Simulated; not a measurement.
# OHg, r2SCAN: a self-consistent calculation at fixed positions

Program: an electronic-structure code (development build), plane waves with its own PAW datasets. The cell is a known structure type with other elements put in, at an estimated volume. It was generated, and needn't be a real material.

## Input

Lengths are in Å, energies in eV and positions fractional. Keys for the starting density, mixing and convergence are left out.

```yaml
crystal:
  lattice:
    - [0.0, 2.53228, 2.53228]
    - [2.53228, 0.0, 2.53228]
    - [2.53228, 2.53228, 0.0]
  atoms:
    - { symbol: O, position: [0.0, 0.0, 0.0] }
    - { symbol: Hg, position: [0.5, 0.5, 0.5] }
kpoints:
  mp_grid: { grid: [6, 6, 6], shift: [0.0, 0.0, 0.0] }
magnetization:
  spin_polarized: false
scf:
  occupations: { method: cold, width: 0.0557 }
  lower_state_search: "off"
hamiltonian:
  pseudopotentials: { kind: paw }
  xc: r2scan
basis:
  ecutwfc: 500
```

## Result

- Free energy: -14394.1116 eV per cell, -7197.0558 eV per atom (its zero depends on the PAW datasets)
- Energy extrapolated to zero smearing: -14394.1121 eV per cell
- Valence electrons: 26
- k-points at the start of the run: 16
- Spin: not polarised

Electrons near each atom are the smooth valence density's integral over a sphere (radii in Å: O 0.95, Hg 1.40). The spheres may overlap, only waves up to 11 Å⁻¹ are summed, and the values aren't ionic charges.

| Atom | Electrons |
|---|---|
| O 1 | 5.45 |
| Hg 2 | 18.31 |

Long-wave Fourier components of the smooth valence density, as the integral over the cell of the density times exp(-iG·r), in electrons:

| h k l | d, Å | Re | Im |
|---|---|---|---|
| 0 1 0 | 2.924 | -7.86 | 0.00 |
| 1 0 0 | 2.924 | -7.86 | 0.00 |
| 1 1 1 | 2.924 | -7.86 | 0.00 |
| 0 0 1 | 2.924 | -7.86 | 0.00 |
| 0 1 1 | 2.532 | 14.6 | 0.00 |
| 1 0 1 | 2.532 | 14.6 | 0.00 |
| 1 1 0 | 2.532 | 14.6 | 0.00 |
| 1 -1 0 | 1.791 | 8.96 | 0.00 |
| 0 1 -1 | 1.791 | 8.96 | 0.00 |
| 1 0 -1 | 1.791 | 8.96 | 0.00 |
| 1 2 1 | 1.791 | 8.96 | 0.00 |
| 2 1 1 | 1.791 | 8.96 | 0.00 |
| 1 1 2 | 1.791 | 8.96 | 0.00 |
| 0 2 1 | 1.527 | -2.78 | 0.00 |

This state isn't known to be the ground state.
